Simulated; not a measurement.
# AgAs, r2SCAN: a self-consistent calculation at fixed positions

Program: an electronic-structure code (development build), plane waves with its own PAW datasets. The cell is a known structure type with other elements put in, at an estimated volume. It was generated, and needn't be a real material.

## Input

Lengths are in Å, energies in eV and positions fractional. Keys for the starting density, mixing and convergence are left out.

```yaml
crystal:
  lattice:
    - [0.0, 2.832373, 2.832373]
    - [2.832373, 0.0, 2.832373]
    - [2.832373, 2.832373, 0.0]
  atoms:
    - { symbol: Ag, position: [0.5, 0.5, 0.5] }
    - { symbol: As, position: [0.0, 0.0, 0.0] }
kpoints:
  mp_grid: { grid: [6, 6, 6], shift: [0.0, 0.0, 0.0] }
magnetization:
  spin_polarized: false
scf:
  occupations: { method: cold, width: 0.0612 }
  lower_state_search: "off"
hamiltonian:
  pseudopotentials: { kind: paw }
  xc: r2scan
basis:
  ecutwfc: 500
```

## Result

- Free energy: -12467.6841 eV per cell, -6233.8421 eV per atom (its zero depends on the PAW datasets)
- Energy extrapolated to zero smearing: -12467.6833 eV per cell
- Valence electrons: 34
- k-points at the start of the run: 16
- Spin: not polarised

Electrons near each atom are the smooth valence density's integral over a sphere (radii in Å: Ag 1.40, As 1.40). The spheres may overlap, only waves up to 11 Å⁻¹ are summed, and the values aren't ionic charges.

| Atom | Electrons |
|---|---|
| Ag 1 | 17.95 |
| As 2 | 13.74 |

Long-wave Fourier components of the smooth valence density, as its integral over the cell times exp(-iG·r), in electrons:

| h k l | d, Å | Re | Im |
|---|---|---|---|
| 0 0 1 | 3.271 | -2.82 | 0.00 |
| 0 1 0 | 3.271 | -2.82 | 0.00 |
| 1 0 0 | 3.271 | -2.82 | 0.00 |
| 1 1 1 | 3.271 | -2.82 | 0.00 |
| 0 1 1 | 2.832 | 21.6 | 0.00 |
| 1 0 1 | 2.832 | 21.6 | 0.00 |
| 1 1 0 | 2.832 | 21.6 | 0.00 |
| 0 1 -1 | 2.003 | 15.5 | 0.00 |
| 1 0 -1 | 2.003 | 15.5 | 0.00 |
| 1 1 2 | 2.003 | 15.5 | 0.00 |
| 1 2 1 | 2.003 | 15.5 | 0.00 |
| 1 -1 0 | 2.003 | 15.5 | 0.00 |
| 2 1 1 | 2.003 | 15.5 | 0.00 |
| 0 1 2 | 1.708 | -0.55 | 0.00 |

This state isn't known to be the ground state.
